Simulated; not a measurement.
# SeCs2Cl6, B3LYP: a self-consistent calculation at fixed positions

Program: an electronic-structure code (development build), plane waves with its own PAW datasets. The cell matches entry 1010187 of the Crystallography Open Database, at 0.989 times its volume per atom.

## Input

Lengths are in Å, energies in eV and positions fractional. Keys for the starting density, mixing and convergence are left out.

```yaml
crystal:
  lattice:
    - [0.0, 5.111808, 5.111808]
    - [5.111808, 0.0, 5.111808]
    - [5.111808, 5.111808, 0.0]
  atoms:
    - { symbol: Se, position: [0.0, 0.0, 0.0] }
    - { symbol: Cs, position: [0.25, 0.25, 0.25] }
    - { symbol: Cs, position: [0.75, 0.75, 0.75] }
    - { symbol: Cl, position: [0.765, 0.235, 0.235] }
    - { symbol: Cl, position: [0.235, 0.765, 0.235] }
    - { symbol: Cl, position: [0.235, 0.765, 0.765] }
    - { symbol: Cl, position: [0.765, 0.235, 0.765] }
    - { symbol: Cl, position: [0.235, 0.235, 0.765] }
    - { symbol: Cl, position: [0.765, 0.765, 0.235] }
kpoints:
  mp_grid: { grid: [2, 2, 2], shift: [0, 0, 0] }
magnetization:
  spin_polarized: false
scf:
  occupations: { method: fermi_dirac }
hamiltonian:
  pseudopotentials: { kind: paw }
  xc: b3lyp
basis:
  ecutwfc: 420
```

## Result

The hybrid ran on the mesh above. Its free energy and density were then corrected to a 3×3×3 mesh, by adding the change that a BLYP run showed between the two meshes.

- Free energy: -23372.3110 eV per cell, -2596.9234 eV per atom (its zero depends on the PAW datasets)
- Valence electrons: 76
- k-points at the start of the run: 3
- Spin: not polarised

Electrons near each atom are the smooth valence density's integral over a sphere (radii in Å: Se 1.40, Cs 1.40, Cl 1.28). The spheres may overlap, only waves up to 11 Å⁻¹ are summed, and the values aren't ionic charges.

| Atom | Electrons |
|---|---|
| Se 1 | 14.81 |
| Cs 2 | 6.70 |
| Cs 3 | 6.70 |
| Cl 4 | 6.21 |
| Cl 5 | 6.21 |
| Cl 6 | 6.21 |
| Cl 7 | 6.21 |
| Cl 8 | 6.21 |
| Cl 9 | 6.21 |

Long-wave Fourier components of the smooth valence density, as its integral over the cell times exp(-iG·r), in electrons:

| h k l | d, Å | Re | Im |
|---|---|---|---|
| 0 0 1 | 5.903 | 17.3 | 0.00 |
| 0 1 0 | 5.903 | 17.3 | 0.00 |
| 1 0 0 | 5.903 | 17.3 | 0.00 |
| 1 1 1 | 5.903 | 17.3 | 0.00 |
| 0 1 1 | 5.112 | 12.9 | 0.00 |
| 1 0 1 | 5.112 | 12.9 | 0.00 |
| 1 1 0 | 5.112 | 12.9 | 0.00 |
| 0 1 -1 | 3.615 | 11.4 | 0.00 |
| 1 0 -1 | 3.615 | 11.4 | 0.00 |
| 1 1 2 | 3.615 | 11.4 | 0.00 |
| 1 -1 0 | 3.615 | 11.4 | 0.00 |
| 1 2 1 | 3.615 | 11.4 | 0.00 |
| 2 1 1 | 3.615 | 11.4 | 0.00 |
| 0 1 2 | 3.083 | 10.1 | 0.00 |

This state isn't known to be the ground state.
